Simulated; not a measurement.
# ThAu2In, PBE: a self-consistent calculation at fixed positions

Program: an electronic-structure code (development build), plane waves with its own PAW datasets. The cell is strained, with displaced atoms. It was generated, and needn't be a real material.

## Input

Lengths are in Å, energies in eV and positions fractional. Keys for the starting density, mixing and convergence are left out.

```yaml
crystal:
  lattice:
    - [0.00063, 3.614627, 3.626082]
    - [3.618939, -0.004321, 3.631033]
    - [3.61465, 3.615289, -3.1e-05]
  atoms:
    - { symbol: Th, position: [0.462438, 0.465609, 0.505945] }
    - { symbol: Au, position: [0.205733, 0.268435, 0.260589] }
    - { symbol: Au, position: [0.817202, 0.771102, 0.742883] }
    - { symbol: In, position: [0.967381, 0.07695, 0.032072] }
kpoints:
  mp_grid: { grid: [4, 4, 4], shift: [0.5, 0.5, 0.0] }
magnetization:
  spin_polarized: false
scf:
  occupations: { method: fermi_dirac }
  lower_state_search: "off"
hamiltonian:
  pseudopotentials: { kind: paw }
  xc: pbe
basis:
  ecutwfc: 420
```

## Result

- Free energy: -45131.7423 eV per cell, -11282.9356 eV per atom (its zero depends on the PAW datasets)
- Energy extrapolated to zero smearing: -45131.7027 eV per cell
- Valence electrons: 63
- k-points at the start of the run: 32
- Spin: not polarised

Electrons near each atom are the smooth valence density's integral over a sphere (radii in Å: Th 1.40, Au 1.40, In 1.40). The spheres may overlap, only waves up to 11 Å⁻¹ are summed, and the values aren't ionic charges.

| Atom | Electrons |
|---|---|
| Th 1 | 8.59 |
| Au 2 | 17.91 |
| Au 3 | 17.95 |
| In 4 | 11.49 |

Long-wave Fourier components of the smooth valence density, as its integral over the cell times exp(-iG·r), in electrons:

| h k l | d, Å | Re | Im |
|---|---|---|---|
| 0 1 0 | 4.186 | 2.47 | -5.89 |
| 0 0 1 | 4.179 | 1.35 | -1.66 |
| 1 1 1 | 4.179 | -5.87 | -5.21 |
| 1 0 0 | 4.178 | 13.2 | -0.31 |
| 1 1 0 | 3.629 | -11.7 | 4.92 |
| 1 0 1 | 3.617 | -11.9 | 3.24 |
| 0 1 1 | 3.616 | -14.8 | -0.91 |
| 0 1 -1 | 2.563 | 28.5 | -3.41 |
| 1 2 1 | 2.563 | 23.7 | -9.93 |
| 2 1 1 | 2.560 | 23.4 | -4.56 |
| 1 0 -1 | 2.560 | 26.6 | 2.08 |
| 1 -1 0 | 2.559 | 26.2 | 5.10 |
| 1 1 2 | 2.556 | 26.2 | -7.25 |
| 1 2 0 | 2.189 | -2.92 | -2.88 |

This state isn't known to be the ground state.
